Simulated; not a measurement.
# S, PBE: a self-consistent calculation at fixed positions

Program: an electronic-structure code (development build), plane waves with its own PAW datasets. The system is an isolated atom, molecule or cluster in a periodic box.

## Input

Lengths are in Å, energies in eV and positions fractional. Keys for the starting density, mixing and convergence are left out.

```yaml
crystal:
  lattice:
    - [7.298381, 0.0, 0.0]
    - [0.0, 9.000585, 0.0]
    - [0.0, 0.0, 7.169156]
  atoms:
    - { symbol: S, position: [0.988032, 0.427606, 0.25349] }
kpoints:
  mp_grid: { grid: [1, 1, 1], shift: [0.0, 0.0, 0.0] }
magnetization:
  spin_polarized: false
scf:
  occupations: { method: fermi_dirac }
  lower_state_search: "off"
hamiltonian:
  pseudopotentials: { kind: paw }
  xc: pbe
basis:
  ecutwfc: 420
```

## Result

- Free energy: -898.3389 eV per cell, -898.3389 eV per atom (its zero depends on the PAW datasets)
- Energy extrapolated to zero smearing: -898.1479 eV per cell
- Valence electrons: 6
- k-points at the start of the run: 1
- Spin: not polarised

Electrons near each atom are the smooth valence density's integral over a sphere (radii in Å: S 1.32). The spheres may overlap, only waves up to 11 Å⁻¹ are summed, and the values aren't ionic charges.

| Atom | Electrons |
|---|---|
| S 1 | 4.70 |

Long-wave Fourier components of the smooth valence density, as its integral over the cell times exp(-iG·r), in electrons:

| h k l | d, Å | Re | Im |
|---|---|---|---|
| 0 1 0 | 9.001 | -4.86 | -2.38 |
| 1 0 0 | 7.298 | 5.12 | 0.39 |
| 0 0 1 | 7.169 | -0.11 | -5.11 |
| 1 1 0 | 5.669 | -4.01 | -2.35 |
| 1 -1 0 | 5.669 | -4.32 | 1.72 |
| 0 1 1 | 5.608 | -1.94 | 4.19 |
| 0 1 -1 | 5.608 | 2.12 | -4.11 |
| 1 0 1 | 5.114 | 0.23 | -4.39 |
| 1 0 -1 | 5.114 | -0.43 | 4.37 |
| 0 2 0 | 4.500 | 2.46 | 3.17 |
| 1 1 1 | 4.447 | -1.94 | 3.48 |
| 1 1 -1 | 4.447 | 2.09 | -3.39 |
| 1 -1 1 | 4.447 | 1.56 | 3.66 |
| 1 -1 -1 | 4.447 | -1.39 | -3.73 |

This state isn't known to be the ground state.
